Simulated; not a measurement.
# H6SiLa2O2Br2, r2SCAN: a self-consistent calculation at fixed positions

Program: an electronic-structure code (development build), plane waves with its own PAW datasets. The cell is a stack of two films. It was generated, and needn't be a real material.

## Input

Lengths are in Å, energies in eV and positions fractional. Keys for the starting density, mixing and convergence are left out.

```yaml
crystal:
  lattice:
    - [4.18734, -0.039936, 0.023434]
    - [-0.039936, 4.140028, 0.027721]
    - [0.068665, 0.081227, 12.212991]
  atoms:
    - { symbol: H, position: [0.660313, 0.873442, 0.052811] }
    - { symbol: H, position: [0.984593, 0.515198, 0.060495] }
    - { symbol: H, position: [0.170508, 0.791547, 0.043175] }
    - { symbol: H, position: [0.89673, 0.135945, 0.050194] }
    - { symbol: H, position: [0.909152, 0.840282, 0.278956] }
    - { symbol: H, position: [0.929055, 0.834362, 0.140597] }
    - { symbol: Si, position: [0.428255, 0.377683, 0.22594] }
    - { symbol: La, position: [0.419411, 0.624406, 0.630419] }
    - { symbol: La, position: [0.871389, 0.092497, 0.425353] }
    - { symbol: O, position: [0.411382, 0.084297, 0.513529] }
    - { symbol: O, position: [0.876099, 0.568034, 0.510458] }
    - { symbol: Br, position: [0.405902, 0.600605, 0.891501] }
    - { symbol: Br, position: [0.878835, 0.080007, 0.748437] }
kpoints:
  mp_grid: { grid: [4, 4, 2], shift: [0.0, 0.5, 0.5] }
magnetization:
  spin_polarized: false
scf:
  occupations: { method: gaussian, width: 0.0258 }
  lower_state_search: "off"
hamiltonian:
  pseudopotentials: { kind: paw }
  xc: r2scan
basis:
  ecutwfc: 500
```

## Result

- Free energy: -19987.5733 eV per cell, -1537.5056 eV per atom (its zero depends on the PAW datasets)
- Energy extrapolated to zero smearing: -19987.5733 eV per cell
- Valence electrons: 58
- k-points at the start of the run: 16
- Spin: not polarised

Electrons near each atom are the smooth valence density's integral over a sphere (radii in Å: H 0.66, Si 1.40, La 1.40, O 0.95, Br 1.40). The spheres may overlap, only waves up to 11 Å⁻¹ are summed, and the values aren't ionic charges.

| Atom | Electrons |
|---|---|
| H 1 | 0.45 |
| H 2 | 0.48 |
| H 3 | 0.45 |
| H 4 | 0.48 |
| H 5 | 0.59 |
| H 6 | 0.43 |
| Si 7 | 2.53 |
| La 8 | 8.12 |
| La 9 | 8.40 |
| O 10 | 5.73 |
| O 11 | 5.72 |
| Br 12 | 6.01 |
| Br 13 | 6.13 |

Long-wave Fourier components of the smooth valence density, as its integral over the cell times exp(-iG·r), in electrons:

| h k l | d, Å | Re | Im |
|---|---|---|---|
| 0 0 1 | 12.212 | -18.1 | 8.06 |
| 0 0 2 | 6.106 | 10.2 | -1.15 |
| 1 0 0 | 4.187 | -1.23 | 3.61 |
| 0 1 0 | 4.139 | 0.86 | 1.61 |
| 0 0 3 | 4.071 | -7.95 | -0.59 |
| 1 0 1 | 3.974 | 1.67 | -9.13 |
| 1 0 -1 | 3.946 | -3.65 | 0.69 |
| 0 1 1 | 3.936 | -7.34 | 0.13 |
| 0 1 -1 | 3.904 | 0.02 | 6.31 |
| 1 0 2 | 3.471 | -3.22 | 4.33 |
| 0 1 2 | 3.448 | 3.23 | 4.28 |
| 1 0 -2 | 3.435 | 2.59 | -2.90 |
| 0 1 -2 | 3.405 | -4.30 | -3.19 |
| 0 0 4 | 3.053 | 5.16 | 1.14 |

This state isn't known to be the ground state.
